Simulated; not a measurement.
# O4Na2Mn2, PBE: a self-consistent calculation at fixed positions

Program: an electronic-structure code (development build), plane waves with its own PAW datasets. The cell matches entry 1527918 of the Crystallography Open Database, at 0.997 times its volume per atom.

## Input

Lengths are in Å, energies in eV and positions fractional. Keys for the starting density, mixing and convergence are left out.

```yaml
crystal:
  lattice:
    - [5.62386747, 0.0, 0.0]
    - [0.0, 2.85688472, 0.0]
    - [2.24280434, 0.0, -5.30945032]
  atoms:
    - { symbol: O, position: [0.278, 0.0, 0.205] }
    - { symbol: O, position: [0.778, 0.5, 0.205] }
    - { symbol: O, position: [0.222, 0.5, 0.795] }
    - { symbol: O, position: [0.722, 0.0, 0.795] }
    - { symbol: Na, position: [0.0, 0.5, 0.5] }
    - { symbol: Na, position: [0.5, 0.0, 0.5] }
    - { symbol: Mn, position: [0.0, 0.0, 0.0] }
    - { symbol: Mn, position: [0.5, 0.5, 0.0] }
kpoints:
  mp_grid: { grid: [4, 6, 4], shift: [0.5, 0.5, 0.0] }
magnetization:
  spin_polarized: true
scf:
  occupations: { method: fermi_dirac }
hamiltonian:
  pseudopotentials: { kind: paw }
  xc: pbe
basis:
  ecutwfc: 420
```

## Result

- Free energy: -13043.8590 eV per cell, -1630.4824 eV per atom (its zero depends on the PAW datasets)
- Energy extrapolated to zero smearing: -13043.8563 eV per cell
- Valence electrons: 72
- k-points at the start of the run: 48 (the crystal's symmetry wasn't imposed)
- Spin: collinear
- Total spin moment of the cell: about 0.0 μB

Electrons near each atom are the smooth valence density's integral over a sphere (radii in Å: O 0.95, Na 1.40, Mn 1.40). The spheres may overlap, only waves up to 11 Å⁻¹ are summed, and the values aren't ionic charges. The spin moments are the program's own, from other spheres that don't overlap.

| Atom | Electrons | Spin moment, μB |
|---|---|---|
| O 1 | 5.70 | 0.00 |
| O 2 | 5.70 | 0.00 |
| O 3 | 5.70 | 0.00 |
| O 4 | 5.70 | 0.00 |
| Na 5 | 8.56 | 0.00 |
| Na 6 | 8.56 | 0.00 |
| Mn 7 | 14.92 | -3.14 |
| Mn 8 | 14.92 | 3.14 |

Long-wave Fourier components of the smooth valence density, as its integral over the cell times exp(-iG·r), in electrons:

| h k l | d, Å | Re | Im |
|---|---|---|---|
| 0 0 1 | 5.309 | 16.2 | 0.00 |
| 2 0 1 | 2.796 | 7.86 | 0.00 |
| 0 0 2 | 2.655 | 17.6 | 0.00 |
| 2 0 0 | 2.590 | 16.0 | 0.00 |
| 1 1 0 | 2.502 | 3.21 | 0.00 |
| 1 -1 0 | 2.502 | 3.21 | 0.00 |
| 1 1 1 | 2.447 | 14.8 | 0.00 |
| 1 -1 1 | 2.447 | 14.8 | 0.00 |
| 2 0 2 | 2.372 | 43.9 | 0.00 |
| 1 1 -1 | 2.115 | 38.7 | 0.00 |
| 1 -1 -1 | 2.115 | 38.7 | 0.00 |
| 2 0 -1 | 2.037 | -2.71 | 0.00 |
| 1 1 2 | 2.020 | -0.17 | 0.00 |
| 1 -1 2 | 2.020 | -0.17 | 0.00 |

This state isn't known to be the ground state.
